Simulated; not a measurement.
# CaMnZr2F11, PBE: a self-consistent calculation at fixed positions

Program: an electronic-structure code (development build), plane waves with its own PAW datasets. The cell is a known structure type with other elements put in, then strained and with its atoms displaced. It was generated, and needn't be a real material.

## Input

Lengths are in Å, energies in eV and positions fractional. Keys for the starting density, mixing and convergence are left out.

```yaml
crystal:
  lattice:
    - [4.618643, 3.417762, 0.012372]
    - [4.657961, -3.470752, -0.017496]
    - [3.491136, -0.050645, -7.088624]
  atoms:
    - { symbol: Ca, position: [0.041423, 0.982589, 0.001706] }
    - { symbol: Mn, position: [0.010041, 0.975695, 0.502532] }
    - { symbol: Zr, position: [0.513118, 0.53827, 0.769641] }
    - { symbol: Zr, position: [0.499098, 0.530675, 0.248883] }
    - { symbol: F, position: [0.499033, 0.486266, 0.493166] }
    - { symbol: F, position: [0.35667, 0.660622, 0.992632] }
    - { symbol: F, position: [0.694289, 0.342369, 0.985408] }
    - { symbol: F, position: [0.248328, 0.2529, 0.34468] }
    - { symbol: F, position: [0.774412, 0.759014, 0.655946] }
    - { symbol: F, position: [0.257743, 0.269297, 0.853421] }
    - { symbol: F, position: [0.704241, 0.747285, 0.128138] }
    - { symbol: F, position: [0.266207, 0.80886, 0.703974] }
    - { symbol: F, position: [0.207129, 0.79098, 0.273115] }
    - { symbol: F, position: [0.795891, 0.193445, 0.312031] }
    - { symbol: F, position: [0.796629, 0.236598, 0.683394] }
kpoints:
  mp_grid: { grid: [4, 4, 3], shift: [0.0, 0.0, 0.5] }
magnetization:
  spin_polarized: false
scf:
  occupations: { method: fermi_dirac }
  lower_state_search: "off"
hamiltonian:
  pseudopotentials: { kind: paw }
  xc: pbe
basis:
  ecutwfc: 420
```

## Result

- Free energy: -22989.9792 eV per cell, -1532.6653 eV per atom (its zero depends on the PAW datasets)
- Energy extrapolated to zero smearing: -22989.8908 eV per cell
- Valence electrons: 126
- k-points at the start of the run: 26
- Spin: not polarised

Electrons near each atom are the smooth valence density's integral over a sphere (radii in Å: Ca 1.40, Mn 1.40, Zr 1.40, F 0.96). The spheres may overlap, only waves up to 11 Å⁻¹ are summed, and the values aren't ionic charges.

| Atom | Electrons |
|---|---|
| Ca 1 | 8.48 |
| Mn 2 | 14.37 |
| Zr 3 | 10.66 |
| Zr 4 | 11.08 |
| F 5 | 6.81 |
| F 6 | 6.84 |
| F 7 | 6.74 |
| F 8 | 6.68 |
| F 9 | 6.76 |
| F 10 | 6.72 |
| F 11 | 6.86 |
| F 12 | 6.81 |
| F 13 | 6.79 |
| F 14 | 6.70 |
| F 15 | 6.70 |

Long-wave Fourier components of the smooth valence density, as its integral over the cell times exp(-iG·r), in electrons:

| h k l | d, Å | Re | Im |
|---|---|---|---|
| 0 0 1 | 7.087 | -4.35 | 1.00 |
| 0 1 0 | 5.322 | -4.24 | 5.53 |
| 1 0 0 | 5.289 | -6.42 | -1.77 |
| 0 1 1 | 5.009 | -9.98 | 1.58 |
| 1 0 1 | 4.938 | -12.1 | -2.12 |
| 1 1 1 | 4.579 | -4.08 | -6.77 |
| 1 1 0 | 4.160 | 51.8 | -8.49 |
| 1 0 -1 | 3.771 | -7.46 | -1.17 |
| 0 1 -1 | 3.764 | -8.52 | 3.50 |
| 1 1 2 | 3.594 | 6.40 | 5.71 |
| 0 0 2 | 3.543 | -3.37 | 1.37 |
| 0 1 2 | 3.446 | 36.6 | -5.68 |
| 1 -1 0 | 3.444 | 32.4 | 0.93 |
| 1 0 2 | 3.408 | 35.1 | -0.12 |

This state isn't known to be the ground state.
